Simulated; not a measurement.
# Zn2Al4O8, PBE: a self-consistent calculation at fixed positions

Program: an electronic-structure code (development build), plane waves with its own PAW datasets. The cell is a slab in vacuum. It was generated, and needn't be a real material.

## Input

Lengths are in Å, energies in eV and positions fractional. Keys for the starting density, mixing and convergence are left out.

```yaml
crystal:
  lattice:
    - [5.81461, 0.0, 0.0]
    - [2.916129, -5.04074, 0.0]
    - [0.0, 0.0, 14.789481]
  atoms:
    - { symbol: Zn, position: [0.185948, 0.189795, 0.05942] }
    - { symbol: Zn, position: [0.193063, 0.181777, 0.29978] }
    - { symbol: Al, position: [0.692467, 0.677178, 0.181023] }
    - { symbol: Al, position: [0.685996, 0.19223, 0.180388] }
    - { symbol: Al, position: [0.528389, 0.520709, 0.020592] }
    - { symbol: Al, position: [0.181769, 0.691386, 0.180845] }
    - { symbol: O, position: [0.365122, 0.37597, 0.105456] }
    - { symbol: O, position: [0.009025, 0.556519, 0.256543] }
    - { symbol: O, position: [0.519617, 0.522208, 0.249467] }
    - { symbol: O, position: [0.558365, 0.002262, 0.25719] }
    - { symbol: O, position: [0.373179, 0.819682, 0.103708] }
    - { symbol: O, position: [0.003036, 0.00843, 0.253453] }
    - { symbol: O, position: [0.822776, 0.367574, 0.104864] }
    - { symbol: O, position: [0.850743, 0.857369, 0.113106] }
kpoints:
  mp_grid: { grid: [4, 4, 1], shift: [0.5, 0.0, 0.0] }
magnetization:
  spin_polarized: false
scf:
  occupations: { method: fermi_dirac }
  lower_state_search: "off"
hamiltonian:
  pseudopotentials: { kind: paw }
  xc: pbe
basis:
  ecutwfc: 420
```

## Result

- Free energy: -13333.9630 eV per cell, -952.4259 eV per atom (its zero depends on the PAW datasets)
- Energy extrapolated to zero smearing: -13333.8325 eV per cell
- Valence electrons: 84
- k-points at the start of the run: 8
- Spin: not polarised

Electrons near each atom are the smooth valence density's integral over a sphere (radii in Å: Zn 1.40, Al 1.40, O 0.95). The spheres may overlap, only waves up to 11 Å⁻¹ are summed, and the values aren't ionic charges.

| Atom | Electrons |
|---|---|
| Zn 1 | 11.46 |
| Zn 2 | 11.44 |
| Al 3 | 3.35 |
| Al 4 | 3.43 |
| Al 5 | 2.43 |
| Al 6 | 3.45 |
| O 7 | 5.77 |
| O 8 | 5.65 |
| O 9 | 5.71 |
| O 10 | 5.62 |
| O 11 | 5.77 |
| O 12 | 5.66 |
| O 13 | 5.80 |
| O 14 | 5.74 |

Long-wave Fourier components of the smooth valence density, as its integral over the cell times exp(-iG·r), in electrons:

| h k l | d, Å | Re | Im |
|---|---|---|---|
| 0 0 1 | 14.790 | 31.5 | -62.1 |
| 0 0 2 | 7.395 | -21.1 | -27.9 |
| 0 1 0 | 5.041 | 4.34 | -13.2 |
| 1 1 0 | 5.041 | -8.87 | -10.5 |
| 1 0 0 | 5.033 | 4.14 | -13.3 |
| 0 0 3 | 4.930 | 2.09 | -0.49 |
| 0 1 1 | 4.771 | -8.64 | -8.17 |
| 0 1 -1 | 4.771 | 6.46 | -0.29 |
| 1 1 1 | 4.771 | -6.05 | 1.97 |
| 1 1 -1 | 4.771 | 4.79 | -10.5 |
| 1 0 1 | 4.765 | -8.32 | -7.66 |
| 1 0 -1 | 4.765 | 7.20 | -0.42 |
| 0 1 2 | 4.165 | -1.41 | 0.37 |
| 0 1 -2 | 4.165 | -3.34 | -4.51 |

This state isn't known to be the ground state.
